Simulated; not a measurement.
# O6Ti2B2, r2SCAN: a self-consistent calculation at fixed positions

Program: an electronic-structure code (development build), plane waves with its own PAW datasets. The cell is a slab in vacuum. It was generated, and needn't be a real material.

## Input

Lengths are in Å, energies in eV and positions fractional. Keys for the starting density, mixing and convergence are left out.

```yaml
crystal:
  lattice:
    - [4.630346, 0.0, 0.0]
    - [2.21796, 3.985463, 0.0]
    - [0.0, 0.0, 14.466345]
  atoms:
    - { symbol: O, position: [0.842635, 0.115063, 0.130636] }
    - { symbol: O, position: [0.399269, 0.845224, 0.130204] }
    - { symbol: O, position: [0.105197, 0.423453, 0.129505] }
    - { symbol: O, position: [0.76862, 0.447287, 0.307193] }
    - { symbol: O, position: [0.162624, 0.746841, 0.30612] }
    - { symbol: O, position: [0.46525, 0.138246, 0.300451] }
    - { symbol: Ti, position: [0.80123, 0.776563, 0.215229], spin: 1.0 }
    - { symbol: Ti, position: [0.457375, 0.461529, 0.042602], spin: -1.0 }
    - { symbol: B, position: [0.148875, 0.091023, 0.135361] }
    - { symbol: B, position: [0.461704, 0.430135, 0.30452] }
kpoints:
  mp_grid: { grid: [5, 5, 1], shift: [0.0, 0.5, 0.0] }
magnetization:
  spin_polarized: true
scf:
  occupations: { method: fermi_dirac }
hamiltonian:
  pseudopotentials: { kind: paw }
  xc: r2scan
basis:
  ecutwfc: 500
```

## Result

- Free energy: -8738.1004 eV per cell, -873.8100 eV per atom (its zero depends on the PAW datasets)
- Energy extrapolated to zero smearing: -8738.0586 eV per cell
- Valence electrons: 66
- k-points at the start of the run: 13
- Spin: collinear
- Total spin moment of the cell: about -2.0 μB

Electrons near each atom are the smooth valence density's integral over a sphere (radii in Å: O 0.95, Ti 1.40, B 1.15). The spheres may overlap, only waves up to 11 Å⁻¹ are summed, and the values aren't ionic charges. The spin moments are the program's own, from other spheres that don't overlap.

| Atom | Electrons | Spin moment, μB |
|---|---|---|
| O 1 | 5.95 | 0.00 |
| O 2 | 6.17 | 0.00 |
| O 3 | 5.91 | 0.00 |
| O 4 | 5.71 | 0.10 |
| O 5 | 5.73 | 0.08 |
| O 6 | 5.86 | 0.04 |
| Ti 7 | 11.19 | -0.05 |
| Ti 8 | 10.73 | -1.26 |
| B 9 | 6.30 | 0.00 |
| B 10 | 4.98 | 0.00 |

Long-wave Fourier components of the smooth valence density, as its integral over the cell times exp(-iG·r), in electrons:

| h k l | d, Å | Re | Im |
|---|---|---|---|
| 0 0 1 | 14.466 | 20.6 | -49.2 |
| 0 0 2 | 7.233 | -17.2 | -17.1 |
| 0 0 3 | 4.822 | 2.27 | -1.65 |
| 1 0 0 | 4.046 | -5.17 | 1.74 |
| 0 1 0 | 3.986 | -6.41 | 2.73 |
| 1 1 0 | 3.961 | 2.74 | 5.51 |
| 1 0 1 | 3.897 | 0.15 | -2.45 |
| 1 0 -1 | 3.897 | -8.01 | -2.48 |
| 0 1 1 | 3.842 | 0.47 | -0.52 |
| 0 1 -1 | 3.842 | -8.77 | -2.56 |
| 1 1 1 | 3.821 | 8.09 | 4.10 |
| 1 1 -1 | 3.821 | 1.21 | -1.33 |
| 0 0 4 | 3.617 | -4.04 | -15.0 |
| 1 0 2 | 3.531 | -7.17 | -9.91 |

This state isn't known to be the ground state.
